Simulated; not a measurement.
# ClC, PBE: a self-consistent calculation at fixed positions

Program: an electronic-structure code (development build), plane waves with its own PAW datasets. The system is an isolated atom, molecule or cluster in a periodic box.

## Input

Lengths are in Å, energies in eV and positions fractional. Keys for the starting density, mixing and convergence are left out.

```yaml
crystal:
  lattice:
    - [9.019017, 0.0, 0.0]
    - [0.0, 9.011416, 0.0]
    - [0.0, 0.0, 10.094725]
  atoms:
    - { symbol: Cl, position: [0.466050119, 0.466820017, 0.577832504], spin: 1.0 }
    - { symbol: C, position: [0.533949881, 0.533179983, 0.422167496] }
kpoints:
  mp_grid: { grid: [1, 1, 1], shift: [0.0, 0.0, 0.0] }
magnetization:
  spin_polarized: true
scf:
  occupations: { method: fermi_dirac }
hamiltonian:
  pseudopotentials: { kind: paw }
  xc: pbe
basis:
  ecutwfc: 420
```

## Result

- Free energy: -1325.7369 eV per cell, -662.8685 eV per atom (its zero depends on the PAW datasets)
- Energy extrapolated to zero smearing: -1325.6676 eV per cell
- Valence electrons: 11
- k-points at the start of the run: 1
- Spin: collinear
- Total spin moment of the cell: about 1.0 μB

Electrons near each atom are the smooth valence density's integral over a sphere (radii in Å: Cl 1.28, C 1.06). The spheres may overlap, only waves up to 11 Å⁻¹ are summed, and the values aren't ionic charges. The spin moments are the program's own, from other spheres that don't overlap.

| Atom | Electrons | Spin moment, μB |
|---|---|---|
| Cl 1 | 6.23 | 0.02 |
| C 2 | 3.22 | 0.50 |

Long-wave Fourier components of the smooth valence density, as its integral over the cell times exp(-iG·r), in electrons:

| h k l | d, Å | Re | Im |
|---|---|---|---|
| 0 0 1 | 10.095 | -9.10 | 1.22 |
| 1 0 0 | 9.019 | -9.92 | -0.54 |
| 0 1 0 | 9.011 | -9.93 | -0.52 |
| 1 0 1 | 6.726 | 9.17 | -0.64 |
| 1 0 -1 | 6.726 | 7.25 | 1.55 |
| 0 1 1 | 6.723 | 9.15 | -0.65 |
| 0 1 -1 | 6.723 | 7.29 | 1.54 |
| 1 1 0 | 6.375 | 8.55 | 0.95 |
| 1 -1 0 | 6.375 | 9.38 | 0.01 |
| 1 1 1 | 5.390 | -8.80 | 0.14 |
| 1 1 -1 | 5.390 | -5.37 | -1.76 |
| 1 -1 1 | 5.390 | -7.80 | 1.00 |
| 1 -1 -1 | 5.390 | -7.76 | -1.02 |
| 0 0 2 | 5.047 | 4.74 | -1.80 |

This state isn't known to be the ground state.
